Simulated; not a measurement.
# EuB6Ag4In2, r2SCAN: a self-consistent calculation at fixed positions

Program: an electronic-structure code (development build), plane waves with its own PAW datasets. The cell is a stack of two films. It was generated, and needn't be a real material.

## Input

Lengths are in Å, energies in eV and positions fractional. Keys for the starting density, mixing and convergence are left out.

```yaml
crystal:
  lattice:
    - [6.29788, 0.039205, 0.01871]
    - [-0.02942, -4.737743, 0.007063]
    - [0.024288, -0.012218, 8.153227]
  atoms:
    - { symbol: Eu, position: [0.042897, 0.298637, 0.153216] }
    - { symbol: B, position: [0.379574, 0.798807, 0.056384] }
    - { symbol: B, position: [0.528583, 0.504731, 0.160376] }
    - { symbol: B, position: [0.695142, 0.814473, 0.261113] }
    - { symbol: B, position: [0.524103, 0.097574, 0.166487] }
    - { symbol: B, position: [0.390846, 0.793558, 0.256342] }
    - { symbol: B, position: [0.681167, 0.813861, 0.065766] }
    - { symbol: Ag, position: [0.139069, 0.455311, 0.464224] }
    - { symbol: Ag, position: [0.634147, 0.960782, 0.683523] }
    - { symbol: In, position: [0.640261, 0.431592, 0.462133] }
    - { symbol: In, position: [0.126947, 0.93703, 0.669002] }
    - { symbol: Ag, position: [0.388986, 0.446548, 0.881269] }
    - { symbol: Ag, position: [0.885493, 0.453282, 0.876945] }
kpoints:
  mp_grid: { grid: [3, 4, 3], shift: [0.5, 0.5, 0.5] }
magnetization:
  spin_polarized: false
scf:
  occupations: { method: methfessel_paxton, width: 0.0729 }
hamiltonian:
  pseudopotentials: { kind: paw }
  xc: r2scan
basis:
  ecutwfc: 500
```

## Result

- Free energy: -51343.6164 eV per cell, -3949.5090 eV per atom (its zero depends on the PAW datasets)
- Energy extrapolated to zero smearing: -51343.6158 eV per cell
- Valence electrons: 137
- k-points at the start of the run: 18
- Spin: not polarised

Electrons near each atom are the smooth valence density's integral over a sphere (radii in Å: Eu 1.40, B 1.15, Ag 1.40, In 1.40). The spheres may overlap, only waves up to 11 Å⁻¹ are summed, and the values aren't ionic charges.

| Atom | Electrons |
|---|---|
| Eu 1 | 14.75 |
| B 2 | 3.08 |
| B 3 | 2.99 |
| B 4 | 3.03 |
| B 5 | 2.94 |
| B 6 | 3.09 |
| B 7 | 3.05 |
| Ag 8 | 18.06 |
| Ag 9 | 17.91 |
| In 10 | 11.37 |
| In 11 | 11.30 |
| Ag 12 | 18.04 |
| Ag 13 | 18.03 |

Long-wave Fourier components of the smooth valence density, as its integral over the cell times exp(-iG·r), in electrons:

| h k l | d, Å | Re | Im |
|---|---|---|---|
| 0 0 1 | 8.153 | 0.13 | 19.9 |
| 1 0 0 | 6.297 | 3.44 | -1.14 |
| 1 0 1 | 4.998 | -7.70 | -5.76 |
| 1 0 -1 | 4.970 | 6.61 | 9.18 |
| 0 1 0 | 4.737 | -31.2 | -15.9 |
| 0 1 1 | 4.102 | -16.8 | 1.99 |
| 0 1 -1 | 4.091 | -2.55 | -13.8 |
| 0 0 2 | 4.077 | 1.60 | 4.97 |
| 1 -1 0 | 3.809 | -7.53 | 23.4 |
| 1 1 0 | 3.763 | -15.9 | -2.91 |
| 1 -1 1 | 3.452 | 12.4 | -0.67 |
| 1 -1 -1 | 3.449 | -3.56 | 3.43 |
| 1 0 2 | 3.432 | 6.16 | -10.0 |
| 1 1 1 | 3.425 | -11.0 | -8.60 |

This state isn't known to be the ground state.
